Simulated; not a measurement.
# CNH5, BLYP: a self-consistent calculation at fixed positions

Program: an electronic-structure code (development build), plane waves with its own PAW datasets. The system is an isolated atom, molecule or cluster in a periodic box.

## Input

Lengths are in Å, energies in eV and positions fractional. Keys for the starting density, mixing and convergence are left out.

```yaml
crystal:
  lattice:
    - [9.912002, 0.0, 0.0]
    - [0.0, 9.702123, 0.0]
    - [0.0, 0.0, 9.649048]
  atoms:
    - { symbol: C, position: [0.525959342, 0.516822135, 0.464755918] }
    - { symbol: "N", position: [0.460103057, 0.481338783, 0.598425697] }
    - { symbol: H, position: [0.482920924, 0.614780021, 0.442731956] }
    - { symbol: H, position: [0.485226686, 0.456739955, 0.387338918] }
    - { symbol: H, position: [0.622936762, 0.516148204, 0.475387392] }
    - { symbol: H, position: [0.377063238, 0.541523595, 0.612661082] }
    - { symbol: H, position: [0.41402949, 0.385219979, 0.583347772] }
kpoints:
  mp_grid: { grid: [1, 1, 1], shift: [0.0, 0.0, 0.0] }
magnetization:
  spin_polarized: false
scf:
  occupations: { method: fermi_dirac }
  lower_state_search: "off"
hamiltonian:
  pseudopotentials: { kind: paw }
  xc: blyp
basis:
  ecutwfc: 420
```

## Result

- Free energy: -717.0775 eV per cell, -102.4396 eV per atom (its zero depends on the PAW datasets)
- Energy extrapolated to zero smearing: -717.0775 eV per cell
- Valence electrons: 14
- k-points at the start of the run: 1
- Spin: not polarised

Electrons near each atom are the smooth valence density's integral over a sphere (radii in Å: C 1.06, N 1.02, H 0.66). The spheres may overlap, only waves up to 11 Å⁻¹ are summed, and the values aren't ionic charges.

| Atom | Electrons |
|---|---|
| C 1 | 4.89 |
| N 2 | 5.40 |
| H 3 | 0.92 |
| H 4 | 0.97 |
| H 5 | 1.06 |
| H 6 | 0.97 |
| H 7 | 0.92 |

Long-wave Fourier components of the smooth valence density, as its integral over the cell times exp(-iG·r), in electrons:

| h k l | d, Å | Re | Im |
|---|---|---|---|
| 1 0 0 | 9.912 | -12.6 | -1.14 |
| 0 1 0 | 9.702 | -12.8 | -0.08 |
| 0 0 1 | 9.649 | -11.6 | 2.05 |
| 1 1 0 | 6.933 | 11.2 | 1.04 |
| 1 -1 0 | 6.933 | 11.9 | 0.90 |
| 1 0 1 | 6.914 | 11.8 | -1.05 |
| 1 0 -1 | 6.914 | 9.08 | 2.45 |
| 0 1 1 | 6.842 | 11.3 | -2.01 |
| 0 1 -1 | 6.842 | 10.0 | 1.87 |
| 1 1 1 | 5.631 | -11.2 | 1.06 |
| 1 1 -1 | 5.631 | -7.41 | -2.06 |
| 1 -1 1 | 5.631 | -10.6 | 1.13 |
| 1 -1 -1 | 5.631 | -9.23 | -2.42 |
| 2 0 0 | 4.956 | 9.19 | 1.91 |

This state isn't known to be the ground state.
